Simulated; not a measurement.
# Cu5Ho, PBE: a self-consistent calculation at fixed positions

Program: an electronic-structure code (development build), plane waves with its own PAW datasets. The cell matches entry 1524137 of the Crystallography Open Database, at 0.976 times its volume per atom.

## Input

Lengths are in Å, energies in eV and positions fractional. Keys for the starting density, mixing and convergence are left out.

```yaml
crystal:
  lattice:
    - [0.0, 3.47910512, 3.47910512]
    - [3.47910512, 0.0, 3.47910512]
    - [3.47910512, 3.47910512, 0.0]
  atoms:
    - { symbol: Cu, position: [0.25, 0.25, 0.25], spin: 1.0 }
    - { symbol: Ho, position: [0.0, 0.0, 0.0], spin: 4.0 }
    - { symbol: Cu, position: [0.625, 0.625, 0.625], spin: 1.0 }
    - { symbol: Cu, position: [0.125, 0.625, 0.625], spin: 1.0 }
    - { symbol: Cu, position: [0.625, 0.625, 0.125], spin: 1.0 }
    - { symbol: Cu, position: [0.625, 0.125, 0.625], spin: 1.0 }
kpoints:
  mp_grid: { grid: [5, 5, 5], shift: [0.0, 0.0, 0.0] }
magnetization:
  spin_polarized: true
scf:
  occupations: { method: fermi_dirac }
hamiltonian:
  pseudopotentials: { kind: paw }
  xc: pbe
basis:
  ecutwfc: 420
```

## Result

- Free energy: -44445.9633 eV per cell, -7407.6605 eV per atom (its zero depends on the PAW datasets)
- Energy extrapolated to zero smearing: -44445.8559 eV per cell
- Valence electrons: 116
- k-points at the start of the run: 63 (the crystal's symmetry wasn't imposed)
- Spin: collinear
- Total spin moment of the cell: about 3.8 μB

Electrons near each atom are the smooth valence density's integral over a sphere (radii in Å: Cu 1.40, Ho 1.40). The spheres may overlap, only waves up to 11 Å⁻¹ are summed, and the values aren't ionic charges. The spin moments are the program's own, from other spheres that don't overlap.

| Atom | Electrons | Spin moment, μB |
|---|---|---|
| Cu 1 | 18.25 | 0.00 |
| Ho 2 | 18.83 | 3.68 |
| Cu 3 | 18.87 | 0.01 |
| Cu 4 | 18.87 | 0.01 |
| Cu 5 | 18.87 | 0.01 |
| Cu 6 | 18.88 | 0.01 |

Long-wave Fourier components of the smooth valence density, as its integral over the cell times exp(-iG·r), in electrons:

| h k l | d, Å | Re | Im |
|---|---|---|---|
| 0 0 1 | 4.017 | -6.97 | 6.71 |
| 0 1 0 | 4.017 | -6.97 | 6.71 |
| 1 0 0 | 4.017 | -6.97 | 6.72 |
| 1 1 1 | 4.017 | -6.97 | -6.72 |
| 0 1 1 | 3.479 | -0.69 | 0.00 |
| 1 0 1 | 3.479 | -0.69 | 0.00 |
| 1 1 0 | 3.479 | -0.69 | 0.00 |
| 0 1 -1 | 2.460 | 24.7 | 0.00 |
| 1 0 -1 | 2.460 | 24.7 | 0.00 |
| 1 1 2 | 2.460 | 24.7 | 0.00 |
| 1 2 1 | 2.460 | 24.7 | 0.00 |
| 1 -1 0 | 2.460 | 24.7 | 0.00 |
| 2 1 1 | 2.460 | 24.7 | 0.00 |
| 1 1 -1 | 2.098 | 26.5 | -28.4 |

This state isn't known to be the ground state. An open f shell has many self-consistent states, and a run often ends in a higher one.
